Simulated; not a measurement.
# H7Hf, PBE: a self-consistent calculation at fixed positions

Program: an electronic-structure code (development build), plane waves with its own PAW datasets. The cell is a crystal's, with a point defect. It was generated, and needn't be a real material.

## Input

Lengths are in Å, energies in eV and positions fractional. Keys for the starting density, mixing and convergence are left out.

```yaml
crystal:
  lattice:
    - [10.875235, -0.020856, 0.085003]
    - [-0.010428, 5.4868, 0.034518]
    - [0.042502, 0.034518, 5.390827]
  atoms:
    - { symbol: H, position: [0.011068, 0.994019, 0.007129] }
    - { symbol: H, position: [0.498143, 0.992827, 0.99384] }
    - { symbol: H, position: [0.25565, 0.001167, 0.504508] }
    - { symbol: H, position: [0.757948, 0.002741, 0.497121] }
    - { symbol: H, position: [0.254922, 0.485105, 0.006103] }
    - { symbol: Hf, position: [0.747513, 0.503186, 0.989748] }
    - { symbol: H, position: [0.998876, 0.498333, 0.511089] }
    - { symbol: H, position: [0.501269, 0.51572, 0.515385] }
kpoints:
  mp_grid: { grid: [2, 4, 4], shift: [0.0, 0.5, 0.5] }
magnetization:
  spin_polarized: false
scf:
  occupations: { method: fermi_dirac }
  lower_state_search: "off"
hamiltonian:
  pseudopotentials: { kind: paw }
  xc: pbe
basis:
  ecutwfc: 420
```

## Result

- Free energy: -15808.0304 eV per cell, -1976.0038 eV per atom (its zero depends on the PAW datasets)
- Energy extrapolated to zero smearing: -15807.8071 eV per cell
- Valence electrons: 33
- k-points at the start of the run: 16
- Spin: not polarised

Electrons near each atom are the smooth valence density's integral over a sphere (radii in Å: H 0.66, Hf 1.40). The spheres may overlap, only waves up to 11 Å⁻¹ are summed, and the values aren't ionic charges.

| Atom | Electrons |
|---|---|
| H 1 | 0.42 |
| H 2 | 0.42 |
| H 3 | 0.40 |
| H 4 | 0.44 |
| H 5 | 0.40 |
| Hf 6 | 23.29 |
| H 7 | 0.42 |
| H 8 | 0.43 |

Long-wave Fourier components of the smooth valence density, as its integral over the cell times exp(-iG·r), in electrons:

| h k l | d, Å | Re | Im |
|---|---|---|---|
| 1 0 0 | 10.874 | -0.41 | 23.7 |
| 0 1 0 | 5.486 | -21.1 | 0.50 |
| 2 0 0 | 5.437 | -21.0 | -0.60 |
| 0 0 1 | 5.390 | 20.9 | 1.56 |
| 1 -1 0 | 4.906 | 0.86 | -20.4 |
| 1 1 0 | 4.891 | -0.14 | -20.6 |
| 1 0 1 | 4.860 | -1.77 | 20.1 |
| 1 0 -1 | 4.799 | 1.00 | 20.3 |
| 0 1 1 | 3.870 | -18.8 | -1.03 |
| 2 -1 0 | 3.870 | 18.8 | 0.79 |
| 2 0 1 | 3.858 | -18.8 | -1.90 |
| 2 1 0 | 3.854 | 18.8 | 0.43 |
| 0 1 -1 | 3.821 | -18.6 | 1.73 |
| 2 0 -1 | 3.798 | -18.7 | 0.33 |

This state isn't known to be the ground state.
